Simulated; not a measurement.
# IrCl2, a composed functional: a self-consistent calculation at fixed positions

Program: an electronic-structure code (development build), plane waves with its own PAW datasets. The cell is a known structure type with other elements put in, at an estimated volume. It was generated, and needn't be a real material.

## Input

Lengths are in Å, energies in eV and positions fractional. Keys for the starting density, mixing and convergence are left out.

```yaml
crystal:
  lattice:
    - [1.815832, 3.145109, 0.0]
    - [-1.815832, 3.145109, 0.0]
    - [0.0, 0.0, 6.039614]
  atoms:
    - { symbol: Ir, position: [0.0, 0.0, 0.0] }
    - { symbol: Cl, position: [0.33333, 0.33334, 0.25] }
    - { symbol: Cl, position: [0.66667, 0.66666, 0.75] }
kpoints:
  mp_grid: { grid: [4, 4, 2], shift: [0, 0, 0] }
magnetization:
  spin_polarized: false
scf:
  occupations: { method: fermi_dirac }
hamiltonian:
  pseudopotentials: { kind: paw }
  xc:
    exchange: hjs_pbesol
    correlation: pbesol
    exx: { coeff: 0.315, omega: 0.27 }
basis:
  ecutwfc: 420
```

## Result

The hybrid ran on the mesh above. Its free energy and density were then corrected to a 6×6×3 mesh, by adding the change that a PBEsol run showed between the two meshes.

- Free energy: -13981.3660 eV per cell, -4660.4553 eV per atom (its zero depends on the PAW datasets)
- Valence electrons: 31
- k-points at the start of the run: 8
- Spin: not polarised

Electrons near each atom are the smooth valence density's integral over a sphere (radii in Å: Ir 1.40, Cl 1.28). The spheres may overlap, only waves up to 11 Å⁻¹ are summed, and the values aren't ionic charges.

| Atom | Electrons |
|---|---|
| Ir 1 | 15.57 |
| Cl 2 | 6.16 |
| Cl 3 | 6.16 |

Long-wave Fourier components of the smooth valence density, as its integral over the cell times exp(-iG·r), in electrons:

| h k l | d, Å | Re | Im |
|---|---|---|---|
| 0 0 1 | 6.040 | 14.6 | 0.00 |
| 0 1 0 | 3.145 | 6.69 | 0.00 |
| 1 0 0 | 3.145 | 6.69 | 0.00 |
| 1 1 0 | 3.145 | 6.69 | 0.00 |
| 0 0 2 | 3.020 | 3.08 | 0.00 |
| 0 1 1 | 2.789 | 3.88 | 0.00 |
| 0 1 -1 | 2.789 | 14.5 | 0.00 |
| 1 0 1 | 2.789 | 3.88 | 0.00 |
| 1 0 -1 | 2.789 | 14.5 | 0.00 |
| 1 1 1 | 2.789 | 14.5 | 0.00 |
| 1 1 -1 | 2.789 | 3.88 | 0.00 |
| 0 1 2 | 2.178 | 8.45 | 0.00 |
| 0 1 -2 | 2.178 | 8.40 | 0.00 |
| 1 0 2 | 2.178 | 8.45 | 0.00 |

This state isn't known to be the ground state.
